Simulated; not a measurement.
# Mn2Pt2, r2SCAN +U: a self-consistent calculation at fixed positions

Program: an electronic-structure code (development build), plane waves with its own PAW datasets. The cell is strained, with displaced atoms. It was generated, and needn't be a real material.

## Input

Lengths are in Å, energies in eV and positions fractional. Keys for the starting density, mixing and convergence are left out.

```yaml
crystal:
  lattice:
    - [2.840077, -0.018679, -3.701532]
    - [-0.048401, 2.798996, -0.022901]
    - [2.837903, -0.078124, 3.699856]
  atoms:
    - { symbol: Mn, position: [0.945061, 0.922552, 0.97815] }
    - { symbol: Mn, position: [0.498948, 0.905567, 0.480544] }
    - { symbol: Pt, position: [0.020334, 0.527997, 0.511369] }
    - { symbol: Pt, position: [0.490916, 0.485186, 0.998988] }
kpoints:
  mp_grid: { grid: [4, 6, 4], shift: [0.5, 0.0, 0.0] }
magnetization:
  spin_polarized: false
scf:
  occupations: { method: fermi_dirac }
  lower_state_search: "off"
hamiltonian:
  pseudopotentials: { kind: paw }
  xc: r2scan
  hubbard:
    projectors: all-electron-ortho-atomic
    sites: [{ species: Mn, l: d, u_eff: 6.63 }]
basis:
  ecutwfc: 500
```

## Result

- Free energy: -32870.7259 eV per cell, -8217.6815 eV per atom (its zero depends on the PAW datasets)
- Energy extrapolated to zero smearing: -32870.6933 eV per cell
- Valence electrons: 66
- k-points at the start of the run: 48
- Spin: not polarised

Electrons near each atom are the smooth valence density's integral over a sphere (radii in Å: Mn 1.40, Pt 1.40). The spheres may overlap, only waves up to 11 Å⁻¹ are summed, and the values aren't ionic charges.

| Atom | Electrons |
|---|---|
| Mn 1 | 14.55 |
| Mn 2 | 14.55 |
| Pt 3 | 17.17 |
| Pt 4 | 17.19 |

Eigenvalues of the Hubbard occupation matrices (for one spin):

- Mn 1 3d: 0.05 0.07 0.88 0.94 0.95
- Mn 2 3d: 0.05 0.07 0.88 0.95 0.95

Long-wave Fourier components of the smooth valence density, as its integral over the cell times exp(-iG·r), in electrons:

| h k l | d, Å | Re | Im |
|---|---|---|---|
| 1 0 0 | 4.506 | -0.82 | 1.55 |
| 0 0 1 | 4.501 | 0.01 | 1.29 |
| 1 0 -1 | 3.700 | -2.64 | 1.14 |
| 1 0 1 | 2.838 | -1.49 | 7.40 |
| 0 1 0 | 2.797 | -3.00 | 11.1 |
| 0 1 -1 | 2.417 | 0.44 | -2.63 |
| 1 -1 0 | 2.395 | 1.40 | 2.96 |
| 1 1 0 | 2.358 | -1.04 | 5.24 |
| 0 1 1 | 2.337 | 0.26 | -3.46 |
| 2 0 -1 | 2.263 | -1.14 | 7.65 |
| 1 0 -2 | 2.262 | 0.22 | 2.40 |
| 2 0 0 | 2.253 | 30.1 | 4.41 |
| 0 0 2 | 2.251 | 31.7 | 3.34 |
| 1 1 -1 | 2.249 | 29.1 | 8.62 |

A later search on this cell and these settings reached a state 15 meV per atom lower, so the state above isn't the ground state.
